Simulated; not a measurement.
# Ba2PdO3, PBE: a self-consistent calculation at fixed positions

Program: an electronic-structure code (development build), plane waves with its own PAW datasets. The cell is strained, with displaced atoms. It was generated, and needn't be a real material.

## Input

Lengths are in Å, energies in eV and positions fractional. Keys for the starting density, mixing and convergence are left out.

```yaml
crystal:
  lattice:
    - [0.032747, -0.022708, 3.774071]
    - [0.001332, -4.11196, 0.024151]
    - [6.55759, 2.065157, -1.842196]
  atoms:
    - { symbol: Ba, position: [0.344181, 0.356181, 0.708849] }
    - { symbol: Ba, position: [0.642215, 0.644113, 0.291567] }
    - { symbol: Pd, position: [0.002798, 0.997663, 0.997871] }
    - { symbol: O, position: [0.993084, 0.494145, 0.998955] }
    - { symbol: O, position: [0.154399, 0.147189, 0.303881] }
    - { symbol: O, position: [0.86274, 0.849292, 0.701] }
kpoints:
  mp_grid: { grid: [5, 5, 3], shift: [0.0, 0.5, 0.5] }
magnetization:
  spin_polarized: false
scf:
  occupations: { method: methfessel_paxton, width: 0.022 }
  lower_state_search: "off"
hamiltonian:
  pseudopotentials: { kind: paw }
  xc: pbe
basis:
  ecutwfc: 420
```

## Result

- Free energy: -20578.4685 eV per cell, -3429.7448 eV per atom (its zero depends on the PAW datasets)
- Energy extrapolated to zero smearing: -20578.4685 eV per cell
- Valence electrons: 56
- k-points at the start of the run: 38
- Spin: not polarised

Electrons near each atom are the smooth valence density's integral over a sphere (radii in Å: Ba 1.40, Pd 1.40, O 0.95). The spheres may overlap, only waves up to 11 Å⁻¹ are summed, and the values aren't ionic charges.

| Atom | Electrons |
|---|---|
| Ba 1 | 7.46 |
| Ba 2 | 7.45 |
| Pd 3 | 17.67 |
| O 4 | 5.67 |
| O 5 | 5.63 |
| O 6 | 5.65 |

Long-wave Fourier components of the smooth valence density, as its integral over the cell times exp(-iG·r), in electrons:

| h k l | d, Å | Re | Im |
|---|---|---|---|
| 0 0 1 | 6.574 | 14.3 | 0.31 |
| 0 1 0 | 3.925 | 8.34 | 0.08 |
| 0 1 -1 | 3.924 | 8.32 | 0.03 |
| 1 0 0 | 3.644 | 18.7 | -0.59 |
| 1 0 -1 | 3.611 | 17.8 | -0.69 |
| 0 0 2 | 3.287 | 2.33 | 0.65 |
| 0 1 1 | 2.999 | 4.76 | 0.15 |
| 0 1 -2 | 2.998 | 4.77 | -0.60 |
| 1 0 1 | 2.884 | 13.1 | 0.99 |
| 1 0 -2 | 2.835 | 12.5 | 0.10 |
| 1 1 -1 | 2.797 | 21.2 | -0.48 |
| 1 -1 0 | 2.764 | 20.9 | -0.68 |
| 1 1 0 | 2.586 | 2.43 | -0.32 |
| 1 1 -2 | 2.561 | 1.86 | -0.59 |

This state isn't known to be the ground state.
